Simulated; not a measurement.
# NiO2, HSE06: a self-consistent calculation at fixed positions

Program: an electronic-structure code (development build), plane waves with its own PAW datasets. The cell matches entry 1522025 of the Crystallography Open Database, at 0.997 times its volume per atom.

## Input

Lengths are in Å, energies in eV and positions fractional. Keys for the starting density, mixing and convergence are left out.

```yaml
crystal:
  lattice:
    - [0.0, 2.811113, 0.0]
    - [2.435113, -1.405557, 0.0]
    - [-1.605614, 0.0, -4.520507]
  atoms:
    - { symbol: Ni, position: [0.0, 0.0, 0.0] }
    - { symbol: O, position: [0.262, 0.524, 0.769] }
    - { symbol: O, position: [0.738, 0.476, 0.231] }
kpoints:
  mp_grid: { grid: [5, 5, 3], shift: [0, 0, 0] }
magnetization:
  spin_polarized: false
scf:
  occupations: { method: fermi_dirac, width: 0.076 }
hamiltonian:
  pseudopotentials: { kind: paw }
  xc: hse06
basis:
  ecutwfc: 420
```

## Result

The hybrid ran on the mesh above. Its free energy and density were then corrected to a 7×8×4 mesh, by adding the change that a PBE run showed between the two meshes.

- Free energy: -6968.6283 eV per cell, -2322.8761 eV per atom (its zero depends on the PAW datasets)
- Valence electrons: 30
- k-points at the start of the run: 24
- Spin: not polarised

Electrons near each atom are the smooth valence density's integral over a sphere (radii in Å: Ni 1.38, O 0.95). The spheres may overlap, only waves up to 11 Å⁻¹ are summed, and the values aren't ionic charges.

| Atom | Electrons |
|---|---|
| Ni 1 | 18.57 |
| O 2 | 5.56 |
| O 3 | 5.56 |

Long-wave Fourier components of the smooth valence density, as its integral over the cell times exp(-iG·r), in electrons:

| h k l | d, Å | Re | Im |
|---|---|---|---|
| 0 0 1 | 4.521 | 16.6 | 0.00 |
| 1 -1 0 | 2.397 | 11.3 | 0.00 |
| 1 0 0 | 2.397 | 11.3 | 0.00 |
| 0 1 -1 | 2.395 | 12.1 | 0.00 |
| 0 1 0 | 2.295 | 4.57 | 0.00 |
| 1 0 -1 | 2.290 | 4.49 | 0.00 |
| 1 -1 1 | 2.290 | 4.49 | 0.00 |
| 0 0 2 | 2.260 | 4.78 | 0.00 |
| 1 -1 -1 | 1.979 | 16.0 | 0.00 |
| 1 0 1 | 1.979 | 16.0 | 0.00 |
| 0 1 -2 | 1.974 | 16.1 | 0.00 |
| 0 1 1 | 1.815 | 8.18 | 0.00 |
| 1 -1 2 | 1.810 | 8.69 | 0.00 |
| 1 0 -2 | 1.810 | 8.69 | 0.00 |

This state isn't known to be the ground state.
